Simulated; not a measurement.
# S2Nb, a composed functional: a self-consistent calculation at fixed positions

Program: an electronic-structure code (development build), plane waves with its own PAW datasets. The cell is strained, with displaced atoms. It was generated, and needn't be a real material.

## Input

Lengths are in Å, energies in eV and positions fractional. Keys for the starting density, mixing and convergence are left out.

```yaml
crystal:
  lattice:
    - [3.373665, 0.000847, -0.002935]
    - [1.68609, -2.928502, 0.003412]
    - [0.013127, 0.024894, -14.966294]
  atoms:
    - { symbol: S, position: [0.257716, 0.466311, 0.397106] }
    - { symbol: S, position: [0.264456, 0.489104, 0.605188] }
    - { symbol: Nb, position: [0.959801, 0.141485, 0.500345], spin: 1.0 }
kpoints:
  mp_grid: { grid: [6, 6, 2], shift: [0, 0, 0] }
magnetization:
  spin_polarized: true
scf:
  occupations: { method: fermi_dirac }
hamiltonian:
  pseudopotentials: { kind: paw }
  xc:
    exchange: pbe
    correlation: pbe
    exx: { coeff: 0.311, omega: 0.213 }
basis:
  ecutwfc: 420
```

## Result

- Free energy: -6363.5680 eV per cell, -2121.1893 eV per atom (its zero depends on the PAW datasets)
- Energy extrapolated to zero smearing: -6363.5635 eV per cell
- Valence electrons: 25
- k-points at the start of the run: 40
- Spin: collinear
- Total spin moment of the cell: about -1.0 μB

Electrons near each atom are the smooth valence density's integral over a sphere (radii in Å: S 1.32, Nb 1.40). The spheres may overlap, only waves up to 11 Å⁻¹ are summed, and the values aren't ionic charges. The spin moments are the program's own, from other spheres that don't overlap.

| Atom | Electrons | Spin moment, μB |
|---|---|---|
| S 1 | 5.45 | 0.00 |
| S 2 | 5.42 | 0.01 |
| Nb 3 | 11.35 | -0.51 |

Long-wave Fourier components of the smooth valence density, as the integral over the cell of the density times exp(-iG·r), in electrons:

| h k l | d, Å | Re | Im |
|---|---|---|---|
| 0 0 1 | 14.966 | -21.8 | 0.10 |
| 0 0 2 | 7.483 | 14.1 | -0.09 |
| 0 0 3 | 4.989 | -6.49 | -0.01 |
| 0 0 4 | 3.742 | 2.17 | 0.10 |
| 0 0 5 | 2.993 | -1.48 | -0.11 |
| 0 1 0 | 2.929 | -0.90 | -5.79 |
| 1 0 0 | 2.924 | 5.97 | -3.42 |
| 1 1 0 | 2.923 | 4.88 | 1.16 |
| 0 1 -1 | 2.876 | 0.04 | 5.56 |
| 0 1 1 | 2.873 | -0.36 | 5.46 |
| 1 0 1 | 2.872 | -5.90 | 2.25 |
| 1 1 -1 | 2.869 | -4.80 | -0.37 |
| 1 1 1 | 2.869 | -4.88 | 0.20 |
| 1 0 -1 | 2.868 | -5.93 | 2.35 |

This state isn't known to be the ground state.
